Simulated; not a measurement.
# Ga4Sr, a composed functional: a self-consistent calculation at fixed positions

Program: an electronic-structure code (development build), plane waves with its own PAW datasets. The cell is a known structure type with other elements put in, then strained and with its atoms displaced. It was generated, and needn't be a real material.

## Input

Lengths are in Å, energies in eV and positions fractional. Keys for the starting density, mixing and convergence are left out.

```yaml
crystal:
  lattice:
    - [-0.014912, 4.699291, 0.005481]
    - [4.708999, -0.014912, -0.005099]
    - [2.353405, 2.335352, -5.866802]
  atoms:
    - { symbol: Ga, position: [0.748859, 0.285763, 0.459355] }
    - { symbol: Ga, position: [0.247977, 0.763842, 0.515305] }
    - { symbol: Ga, position: [0.409087, 0.437301, 0.182922] }
    - { symbol: Ga, position: [0.640233, 0.575957, 0.78558] }
    - { symbol: Sr, position: [0.032803, 0.986614, 0.992242] }
kpoints:
  mp_grid: { grid: [4, 4, 3], shift: [0.5, 0.0, 0.5] }
magnetization:
  spin_polarized: false
scf:
  occupations: { method: fermi_dirac }
  lower_state_search: "off"
hamiltonian:
  pseudopotentials: { kind: paw }
  xc: { exchange: b88, correlation: lda }
basis:
  ecutwfc: 420
```

## Result

- Free energy: -18910.7789 eV per cell, -3782.1558 eV per atom (its zero depends on the PAW datasets)
- Energy extrapolated to zero smearing: -18910.7522 eV per cell
- Valence electrons: 62
- k-points at the start of the run: 24
- Spin: not polarised

Electrons near each atom are the smooth valence density's integral over a sphere (radii in Å: Ga 1.40, Sr 1.40). The spheres may overlap, only waves up to 11 Å⁻¹ are summed, and the values aren't ionic charges.

| Atom | Electrons |
|---|---|
| Ga 1 | 11.78 |
| Ga 2 | 11.78 |
| Ga 3 | 12.02 |
| Ga 4 | 12.01 |
| Sr 5 | 7.98 |

Long-wave Fourier components of the smooth valence density, as its integral over the cell times exp(-iG·r), in electrons:

| h k l | d, Å | Re | Im |
|---|---|---|---|
| 0 0 1 | 5.867 | -7.76 | -0.72 |
| 0 1 1 | 4.373 | -10.7 | 0.20 |
| 0 1 0 | 4.367 | -14.5 | 1.61 |
| 1 0 0 | 4.366 | -9.52 | 1.15 |
| 1 0 1 | 4.359 | -8.59 | 0.34 |
| 1 -1 0 | 3.337 | 4.24 | -6.73 |
| 1 1 1 | 3.316 | 5.05 | -0.96 |
| 0 1 2 | 3.012 | 18.2 | 2.19 |
| 1 0 -1 | 3.010 | 8.24 | -2.75 |
| 0 1 -1 | 3.006 | 10.9 | -1.16 |
| 1 0 2 | 3.003 | 2.11 | -1.39 |
| 0 0 2 | 2.933 | 6.91 | 0.26 |
| 1 -1 -1 | 2.905 | 22.4 | -0.07 |
| 1 -1 1 | 2.897 | 31.4 | 3.01 |

This state isn't known to be the ground state.
